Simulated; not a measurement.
# LuO6RuBa2, a composed functional: a self-consistent calculation at fixed positions

Program: an electronic-structure code (development build), plane waves with its own PAW datasets. The cell matches entry 1529602 of the Crystallography Open Database, at 1.021 times its volume per atom.

## Input

Lengths are in Å, energies in eV and positions fractional. Keys for the starting density, mixing and convergence are left out.

```yaml
crystal:
  lattice:
    - [0.0, 4.164697, 4.164697]
    - [4.164697, 0.0, 4.164697]
    - [4.164697, 4.164697, 0.0]
  atoms:
    - { symbol: Lu, position: [0.0, 0.0, 0.0] }
    - { symbol: O, position: [0.7369, 0.2631, 0.2631] }
    - { symbol: O, position: [0.2631, 0.7369, 0.2631] }
    - { symbol: O, position: [0.2631, 0.7369, 0.7369] }
    - { symbol: O, position: [0.7369, 0.2631, 0.7369] }
    - { symbol: O, position: [0.2631, 0.2631, 0.7369] }
    - { symbol: O, position: [0.7369, 0.7369, 0.2631] }
    - { symbol: Ru, position: [0.5, 0.5, 0.5] }
    - { symbol: Ba, position: [0.25, 0.25, 0.25] }
    - { symbol: Ba, position: [0.75, 0.75, 0.75] }
kpoints:
  mp_grid: { grid: [4, 4, 4], shift: [0.0, 0.0, 0.0] }
magnetization:
  spin_polarized: false
scf:
  occupations: { method: fermi_dirac }
  lower_state_search: "off"
hamiltonian:
  pseudopotentials: { kind: paw }
  xc: { exchange: slater, correlation: pbe }
basis:
  ecutwfc: 420
```

## Result

- Free energy: -34845.4585 eV per cell, -3484.5459 eV per atom (its zero depends on the PAW datasets)
- Energy extrapolated to zero smearing: -34845.3430 eV per cell
- Valence electrons: 97
- k-points at the start of the run: 8
- Spin: not polarised

Electrons near each atom are the smooth valence density's integral over a sphere (radii in Å: Lu 1.40, O 0.95, Ru 1.40, Ba 1.40). The spheres may overlap, only waves up to 11 Å⁻¹ are summed, and the values aren't ionic charges.

| Atom | Electrons |
|---|---|
| Lu 1 | 23.31 |
| O 2 | 5.59 |
| O 3 | 5.59 |
| O 4 | 5.59 |
| O 5 | 5.59 |
| O 6 | 5.59 |
| O 7 | 5.59 |
| Ru 8 | 15.80 |
| Ba 9 | 7.33 |
| Ba 10 | 7.33 |

Long-wave Fourier components of the smooth valence density, as its integral over the cell times exp(-iG·r), in electrons:

| h k l | d, Å | Re | Im |
|---|---|---|---|
| 0 0 1 | 4.809 | 5.72 | 0.00 |
| 0 1 0 | 4.809 | 5.72 | 0.00 |
| 1 0 0 | 4.809 | 5.72 | 0.00 |
| 1 1 1 | 4.809 | 5.72 | 0.00 |
| 0 1 1 | 4.165 | 31.5 | 0.00 |
| 1 0 1 | 4.165 | 31.5 | 0.00 |
| 1 1 0 | 4.165 | 31.5 | 0.00 |
| 0 1 -1 | 2.945 | 24.2 | 0.00 |
| 1 0 -1 | 2.945 | 24.2 | 0.00 |
| 1 1 2 | 2.945 | 24.2 | 0.00 |
| 1 2 1 | 2.945 | 24.2 | 0.00 |
| 1 -1 0 | 2.945 | 24.2 | 0.00 |
| 2 1 1 | 2.945 | 24.2 | 0.00 |
| 0 1 2 | 2.511 | 8.12 | 0.00 |

This state isn't known to be the ground state.
